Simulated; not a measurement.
# Re, r2SCAN: a self-consistent calculation at fixed positions

Program: an electronic-structure code (development build), plane waves with its own PAW datasets. The cell is a known structure type with other elements put in, then strained and with its atoms displaced. It was generated, and needn't be a real material.

## Input

Lengths are in Å, energies in eV and positions fractional. Keys for the starting density, mixing and convergence are left out.

```yaml
crystal:
  lattice:
    - [-1.581195, 1.498119, 1.508433]
    - [1.580357, -1.476069, 1.485544]
    - [1.50714, 1.402014, -1.486382]
  atoms:
    - { symbol: Re, position: [0.104265, 0.017744, 0.07303] }
kpoints:
  mp_grid: { grid: [8, 8, 9], shift: [0.5, 0.0, 0.5] }
magnetization:
  spin_polarized: false
scf:
  occupations: { method: fermi_dirac, width: 0.0122 }
  lower_state_search: "off"
hamiltonian:
  pseudopotentials: { kind: paw }
  xc: r2scan
basis:
  ecutwfc: 500
```

## Result

- Free energy: -10880.2989 eV per cell, -10880.2989 eV per atom (its zero depends on the PAW datasets)
- Energy extrapolated to zero smearing: -10880.2987 eV per cell
- Valence electrons: 15
- k-points at the start of the run: 288
- Spin: not polarised

Electrons near each atom are the smooth valence density's integral over a sphere (radii in Å: Re 1.40). The spheres may overlap, only waves up to 11 Å⁻¹ are summed, and the values aren't ionic charges.

| Atom | Electrons |
|---|---|
| Re 1 | 14.35 |

Long-wave Fourier components of the smooth valence density, as its integral over the cell times exp(-iG·r), in electrons:

| h k l | d, Å | Re | Im |
|---|---|---|---|
| 1 -1 0 | 2.166 | 4.49 | -2.71 |
| 0 1 0 | 2.148 | 5.14 | -0.57 |
| 1 0 -1 | 2.148 | 5.07 | -1.01 |
| 1 0 0 | 2.098 | 3.92 | -3.01 |
| 0 1 -1 | 2.067 | 4.51 | 1.63 |
| 0 0 1 | 2.062 | 4.29 | -2.12 |
| 1 -1 -1 | 1.542 | 2.42 | -0.20 |
| 1 1 -1 | 1.497 | 2.10 | -0.67 |
| 1 -1 1 | 1.449 | 1.07 | -1.67 |
| 2 -1 -1 | 1.264 | 0.94 | -0.86 |
| 1 -2 0 | 1.258 | 1.13 | -0.52 |
| 2 0 -1 | 1.238 | 0.75 | -0.85 |
| 2 -1 0 | 1.227 | 0.40 | -1.01 |
| 0 2 -1 | 1.225 | 1.04 | 0.25 |

This state isn't known to be the ground state.
